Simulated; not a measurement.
# La2Cu7AuP6, PBE: a self-consistent calculation at fixed positions

Program: an electronic-structure code (development build), plane waves with its own PAW datasets. The cell is a crystal's, with a point defect. It was generated, and needn't be a real material.

## Input

Lengths are in Å, energies in eV and positions fractional. Keys for the starting density, mixing and convergence are left out.

```yaml
crystal:
  lattice:
    - [5.917462, 0.01567, -0.023643]
    - [0.01567, 5.880875, 0.025138]
    - [-0.030035, 0.031934, 7.414618]
  atoms:
    - { symbol: La, position: [0.237178, 0.250553, 0.027433] }
    - { symbol: La, position: [0.771852, 0.74011, 0.986381] }
    - { symbol: Cu, position: [0.508351, 0.014604, 0.675046] }
    - { symbol: Au, position: [0.487215, 0.502294, 0.678431] }
    - { symbol: Cu, position: [0.028589, 0.48038, 0.67741] }
    - { symbol: Cu, position: [0.024013, 0.981996, 0.669223] }
    - { symbol: Cu, position: [0.98937, 0.990659, 0.325969] }
    - { symbol: Cu, position: [0.988404, 0.539357, 0.353022] }
    - { symbol: Cu, position: [0.513606, 0.522124, 0.310189] }
    - { symbol: Cu, position: [0.491739, 0.98307, 0.325689] }
    - { symbol: P, position: [0.732283, 0.247593, 0.826445] }
    - { symbol: P, position: [0.256869, 0.759232, 0.855299] }
    - { symbol: P, position: [0.260403, 0.769212, 0.153929] }
    - { symbol: P, position: [0.735788, 0.23395, 0.165286] }
    - { symbol: P, position: [0.262123, 0.258839, 0.501422] }
    - { symbol: P, position: [0.763897, 0.779129, 0.538739] }
kpoints:
  mp_grid: { grid: [3, 3, 3], shift: [0.5, 0.0, 0.0] }
magnetization:
  spin_polarized: false
scf:
  occupations: { method: fermi_dirac }
  lower_state_search: "off"
hamiltonian:
  pseudopotentials: { kind: paw }
  xc: pbe
total_charge: 1
basis:
  ecutwfc: 420
```

## Result

- Free energy: -76579.7545 eV per cell, -4786.2347 eV per atom (its zero depends on the PAW datasets)
- Energy extrapolated to zero smearing: -76579.6808 eV per cell
- Valence electrons: 203
- k-points at the start of the run: 14
- Spin: not polarised

Electrons near each atom are the smooth valence density's integral over a sphere (radii in Å: La 1.40, Cu 1.40, Au 1.40, P 1.39). The spheres may overlap, only waves up to 11 Å⁻¹ are summed, and the values aren't ionic charges.

| Atom | Electrons |
|---|---|
| La 1 | 8.20 |
| La 2 | 8.22 |
| Cu 3 | 18.88 |
| Au 4 | 18.18 |
| Cu 5 | 18.71 |
| Cu 6 | 18.81 |
| Cu 7 | 18.67 |
| Cu 8 | 18.55 |
| Cu 9 | 18.59 |
| Cu 10 | 18.75 |
| P 11 | 4.80 |
| P 12 | 4.87 |
| P 13 | 4.87 |
| P 14 | 4.58 |
| P 15 | 4.84 |
| P 16 | 4.88 |

Long-wave Fourier components of the smooth valence density, as its integral over the cell times exp(-iG·r), in electrons:

| h k l | d, Å | Re | Im |
|---|---|---|---|
| 0 0 1 | 7.414 | -47.9 | 0.67 |
| 1 0 0 | 5.917 | 1.26 | -3.19 |
| 0 1 0 | 5.881 | 2.62 | 7.97 |
| 1 0 -1 | 4.643 | -9.19 | -2.25 |
| 0 1 1 | 4.627 | 5.52 | -3.94 |
| 1 0 1 | 4.607 | 0.87 | 3.71 |
| 0 1 -1 | 4.588 | -8.34 | -2.31 |
| 1 1 0 | 4.182 | -8.30 | 3.56 |
| 1 -1 0 | 4.160 | 5.58 | -2.87 |
| 0 0 2 | 3.707 | -58.9 | 0.22 |
| 1 -1 -1 | 3.646 | 7.12 | 5.44 |
| 1 1 1 | 3.643 | -1.27 | -6.82 |
| 1 1 -1 | 3.642 | 8.66 | 1.50 |
| 1 -1 1 | 3.610 | 0.61 | -3.73 |

This state isn't known to be the ground state.
